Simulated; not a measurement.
# F24Te8, r2SCAN: a self-consistent calculation at fixed positions

Program: an electronic-structure code (development build), plane waves with its own PAW datasets. The cell is a slab in vacuum. It was generated, and needn't be a real material.

## Input

Lengths are in Å, energies in eV and positions fractional. Keys for the starting density, mixing and convergence are left out.

```yaml
crystal:
  lattice:
    - [6.43476, 0.0, 0.0]
    - [0.039537, 4.557316, 0.0]
    - [0.0, 0.0, 28.343681]
  atoms:
    - { symbol: F, position: [0.014594, 0.862078, 0.133984] }
    - { symbol: F, position: [0.018634, 0.576714, 0.302245] }
    - { symbol: F, position: [0.986441, 0.250838, 0.456567] }
    - { symbol: F, position: [0.998056, 0.009559, 0.611715] }
    - { symbol: F, position: [0.529202, 0.828512, 0.019055] }
    - { symbol: F, position: [0.537983, 0.543267, 0.173326] }
    - { symbol: F, position: [0.531896, 0.272497, 0.333652] }
    - { symbol: F, position: [0.51231, 0.969813, 0.494443] }
    - { symbol: F, position: [0.777968, 0.439569, 0.067701] }
    - { symbol: F, position: [0.755407, 0.159272, 0.22996] }
    - { symbol: F, position: [0.758272, 0.85524, 0.386048] }
    - { symbol: F, position: [0.757984, 0.557163, 0.544004] }
    - { symbol: F, position: [0.274753, 0.285945, 0.089619] }
    - { symbol: F, position: [0.285162, 0.99666, 0.25208] }
    - { symbol: F, position: [0.290164, 0.677166, 0.401823] }
    - { symbol: F, position: [0.269046, 0.380465, 0.558486] }
    - { symbol: F, position: [0.707529, 0.997948, 0.118488] }
    - { symbol: F, position: [0.668744, 0.732986, 0.275884] }
    - { symbol: F, position: [0.687652, 0.411182, 0.436614] }
    - { symbol: F, position: [0.675199, 0.149138, 0.59314] }
    - { symbol: F, position: [0.193467, 0.688062, 0.039472] }
    - { symbol: F, position: [0.208041, 0.419335, 0.199516] }
    - { symbol: F, position: [0.164348, 0.113612, 0.353496] }
    - { symbol: F, position: [0.182944, 0.821598, 0.509637] }
    - { symbol: Te, position: [0.927701, 0.182039, 0.102841] }
    - { symbol: Te, position: [0.91785, 0.876326, 0.26634] }
    - { symbol: Te, position: [0.893303, 0.533672, 0.422463] }
    - { symbol: Te, position: [0.918458, 0.278972, 0.579307] }
    - { symbol: Te, position: [0.403596, 0.573734, 0.05503] }
    - { symbol: Te, position: [0.411803, 0.250856, 0.211547] }
    - { symbol: Te, position: [0.447467, 0.990436, 0.369932] }
    - { symbol: Te, position: [0.418169, 0.677279, 0.525096] }
kpoints:
  mp_grid: { grid: [3, 4, 1], shift: [0.5, 0.5, 0.0] }
magnetization:
  spin_polarized: false
scf:
  occupations: { method: fermi_dirac }
  lower_state_search: "off"
hamiltonian:
  pseudopotentials: { kind: paw }
  xc: r2scan
basis:
  ecutwfc: 500
```

## Result

- Free energy: -75355.3114 eV per cell, -2354.8535 eV per atom (its zero depends on the PAW datasets)
- Energy extrapolated to zero smearing: -75354.9594 eV per cell
- Valence electrons: 296
- k-points at the start of the run: 6
- Spin: not polarised

Electrons near each atom are the smooth valence density's integral over a sphere (radii in Å: F 0.96, Te 1.40). The spheres may overlap, only waves up to 11 Å⁻¹ are summed, and the values aren't ionic charges.

| Atom | Electrons |
|---|---|
| F 1 | 6.86 |
| F 2 | 6.81 |
| F 3 | 6.91 |
| F 4 | 7.03 |
| F 5 | 6.88 |
| F 6 | 6.78 |
| F 7 | 6.88 |
| F 8 | 6.92 |
| F 9 | 6.85 |
| F 10 | 6.80 |
| F 11 | 6.81 |
| F 12 | 6.82 |
| F 13 | 6.86 |
| F 14 | 6.84 |
| F 15 | 6.76 |
| F 16 | 6.81 |
| F 17 | 6.90 |
| F 18 | 6.85 |
| F 19 | 7.25 |
| F 20 | 6.90 |
| F 21 | 7.21 |
| F 22 | 7.11 |
| F 23 | 6.73 |
| F 24 | 6.91 |
| Te 25 | 15.53 |
| Te 26 | 14.99 |
| Te 27 | 16.65 |
| Te 28 | 15.99 |
| Te 29 | 16.68 |
| Te 30 | 16.02 |
| Te 31 | 14.82 |
| Te 32 | 15.62 |

Long-wave Fourier components of the smooth valence density, as its integral over the cell times exp(-iG·r), in electrons:

| h k l | d, Å | Re | Im |
|---|---|---|---|
| 0 0 1 | 28.344 | -56.3 | -126 |
| 0 0 2 | 14.172 | 40.4 | -40.6 |
| 0 0 3 | 9.448 | -15.4 | -7.85 |
| 0 0 4 | 7.086 | -3.59 | -51.2 |
| 1 0 0 | 6.434 | -3.82 | 5.96 |
| 1 0 1 | 6.275 | -10.3 | -3.73 |
| 1 0 -1 | 6.275 | -7.96 | -20.7 |
| 1 0 2 | 5.859 | -6.26 | -13.1 |
| 1 0 -2 | 5.859 | -7.05 | 7.08 |
| 0 0 5 | 5.669 | 13.4 | -12.4 |
| 1 0 3 | 5.318 | -0.91 | 4.40 |
| 1 0 -3 | 5.318 | 0.94 | -2.79 |
| 1 0 4 | 4.764 | -27.9 | -20.0 |
| 1 0 -4 | 4.764 | -19.6 | -14.5 |

This state isn't known to be the ground state.
